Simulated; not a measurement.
# Mg2O8Cu4, PBE +U: a self-consistent calculation at fixed positions

Program: an electronic-structure code (development build), plane waves with its own PAW datasets. The cell is a known structure type with other elements put in, at an estimated volume. It was generated, and needn't be a real material.

## Input

Lengths are in Å, energies in eV and positions fractional. Keys for the starting density, mixing and convergence are left out.

```yaml
crystal:
  lattice:
    - [-2.99132097, 2.99132097, 4.22235242]
    - [2.99132097, -2.99132097, 4.22235242]
    - [2.99132097, 2.99132097, -4.22235242]
  atoms:
    - { symbol: Mg, position: [0.875, 0.125, 0.75] }
    - { symbol: Mg, position: [0.125, 0.875, 0.25] }
    - { symbol: O, position: [0.2598, 0.7415, 0.5183] }
    - { symbol: O, position: [0.7415, 0.7232, 0.4817] }
    - { symbol: O, position: [0.7232, 0.7415, 0.9817] }
    - { symbol: O, position: [0.7415, 0.2598, 0.0183] }
    - { symbol: O, position: [0.7402, 0.2585, 0.4817] }
    - { symbol: O, position: [0.2585, 0.7402, 0.9817] }
    - { symbol: O, position: [0.2768, 0.2585, 0.0183] }
    - { symbol: O, position: [0.2585, 0.2768, 0.5183] }
    - { symbol: Cu, position: [0.5, 0.5, 0.0] }
    - { symbol: Cu, position: [0.5, 0.0, 0.0] }
    - { symbol: Cu, position: [0.0, 0.5, 0.5] }
    - { symbol: Cu, position: [0.5, 0.5, 0.5] }
kpoints:
  mp_grid: { grid: [4, 4, 4], shift: [0.5, 0.5, 0.5] }
magnetization:
  spin_polarized: true
scf:
  occupations: { method: gaussian, width: 0.1762 }
hamiltonian:
  pseudopotentials: { kind: paw }
  xc: pbe
  hubbard: { projectors: atomic, sites: [{ species: Cu, l: d, u_eff: 3.12 }] }
basis:
  ecutwfc: 420
```

## Result

- Free energy: -34878.9348 eV per cell, -2491.3525 eV per atom (its zero depends on the PAW datasets)
- Energy extrapolated to zero smearing: -34878.9181 eV per cell
- Valence electrons: 144
- k-points at the start of the run: 32 (the crystal's symmetry wasn't imposed)
- Spin: collinear
- Total spin moment of the cell: about 7.8 μB

Electrons near each atom are the smooth valence density's integral over a sphere (radii in Å: Mg 1.40, O 0.95, Cu 1.40). The spheres may overlap, only waves up to 11 Å⁻¹ are summed, and the values aren't ionic charges. The spin moments are the program's own, from other spheres that don't overlap.

| Atom | Electrons | Spin moment, μB |
|---|---|---|
| Mg 1 | 9.78 | 0.01 |
| Mg 2 | 9.78 | 0.01 |
| O 3 | 5.61 | 0.49 |
| O 4 | 5.61 | 0.49 |
| O 5 | 5.61 | 0.49 |
| O 6 | 5.61 | 0.49 |
| O 7 | 5.61 | 0.49 |
| O 8 | 5.61 | 0.49 |
| O 9 | 5.61 | 0.49 |
| O 10 | 5.61 | 0.49 |
| Cu 11 | 18.90 | 0.87 |
| Cu 12 | 18.90 | 0.87 |
| Cu 13 | 18.90 | 0.87 |
| Cu 14 | 18.90 | 0.87 |

Long-wave Fourier components of the smooth valence density, as its integral over the cell times exp(-iG·r), in electrons:

| h k l | d, Å | Re | Im |
|---|---|---|---|
| 0 1 0 | 4.882 | -25.4 | 0.00 |
| 0 1 -1 | 4.882 | 25.4 | 0.00 |
| 1 0 0 | 4.882 | -25.4 | 0.00 |
| 1 0 -1 | 4.882 | -25.4 | 0.00 |
| 1 -1 1 | 2.991 | -14.6 | 0.00 |
| 1 -1 -1 | 2.991 | 14.6 | 0.00 |
| 0 2 -1 | 2.989 | -14.6 | 0.00 |
| 1 1 0 | 2.989 | 14.6 | 0.00 |
| 1 1 -2 | 2.989 | -14.6 | 0.00 |
| 2 0 -1 | 2.989 | 14.6 | 0.00 |
| 0 1 1 | 2.551 | 35.0 | 0.00 |
| 0 1 -2 | 2.551 | -35.0 | 0.00 |
| 1 0 1 | 2.551 | -35.0 | 0.00 |
| 1 0 -2 | 2.551 | -35.0 | 0.00 |

This state isn't known to be the ground state.
